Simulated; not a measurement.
# ClF3, B3LYP: a self-consistent calculation at fixed positions

Program: an electronic-structure code (development build), plane waves with its own PAW datasets. The system is an isolated atom, molecule or cluster in a periodic box.

## Input

Lengths are in Å, energies in eV and positions fractional. Keys for the starting density, mixing and convergence are left out.

```yaml
crystal:
  lattice:
    - [13.53298, 0.0, 0.0]
    - [0.0, 13.53298, 0.0]
    - [0.0, 0.0, 13.53298]
  atoms:
    - { symbol: Cl, position: [0.5, 0.5, 0.5] }
    - { symbol: F, position: [0.601146571, 0.5, 0.541552712] }
    - { symbol: F, position: [0.449426715, 0.5875955, 0.541552712] }
    - { symbol: F, position: [0.449426715, 0.4124045, 0.541552712] }
kpoints:
  mp_grid: { grid: [1, 1, 1], shift: [0, 0, 0] }
magnetization:
  spin_polarized: false
scf:
  occupations: { method: fermi_dirac }
hamiltonian:
  pseudopotentials: { kind: paw }
  xc: b3lyp
basis:
  ecutwfc: 420
```

## Result

- Free energy: -3501.3631 eV per cell, -875.3408 eV per atom (its zero depends on the PAW datasets)
- Valence electrons: 28
- k-points at the start of the run: 1
- Spin: not polarised

Electrons near each atom are the smooth valence density's integral over a sphere (radii in Å: Cl 1.28, F 0.96). The spheres may overlap, only waves up to 11 Å⁻¹ are summed, and the values aren't ionic charges.

| Atom | Electrons |
|---|---|
| Cl 1 | 9.53 |
| F 2 | 6.99 |
| F 3 | 6.90 |
| F 4 | 6.90 |

Long-wave Fourier components of the smooth valence density, as its integral over the cell times exp(-iG·r), in electrons:

| h k l | d, Å | Re | Im |
|---|---|---|---|
| 0 0 1 | 13.533 | -26.7 | 5.36 |
| 0 1 0 | 13.533 | -25.4 | 0.00 |
| 1 0 0 | 13.533 | -25.3 | -0.14 |
| 0 1 1 | 9.569 | 24.2 | -4.75 |
| 0 1 -1 | 9.569 | 24.2 | 4.75 |
| 1 0 1 | 9.569 | 24.1 | -4.61 |
| 1 0 -1 | 9.569 | 24.2 | 4.88 |
| 1 1 0 | 9.569 | 22.9 | -0.49 |
| 1 -1 0 | 9.569 | 22.9 | -0.49 |
| 1 1 1 | 7.813 | -21.7 | 4.64 |
| 1 1 -1 | 7.813 | -22.0 | -3.72 |
| 1 -1 1 | 7.813 | -21.7 | 4.64 |
| 1 -1 -1 | 7.813 | -22.0 | -3.72 |
| 0 0 2 | 6.766 | 23.1 | -9.91 |

This state isn't known to be the ground state.
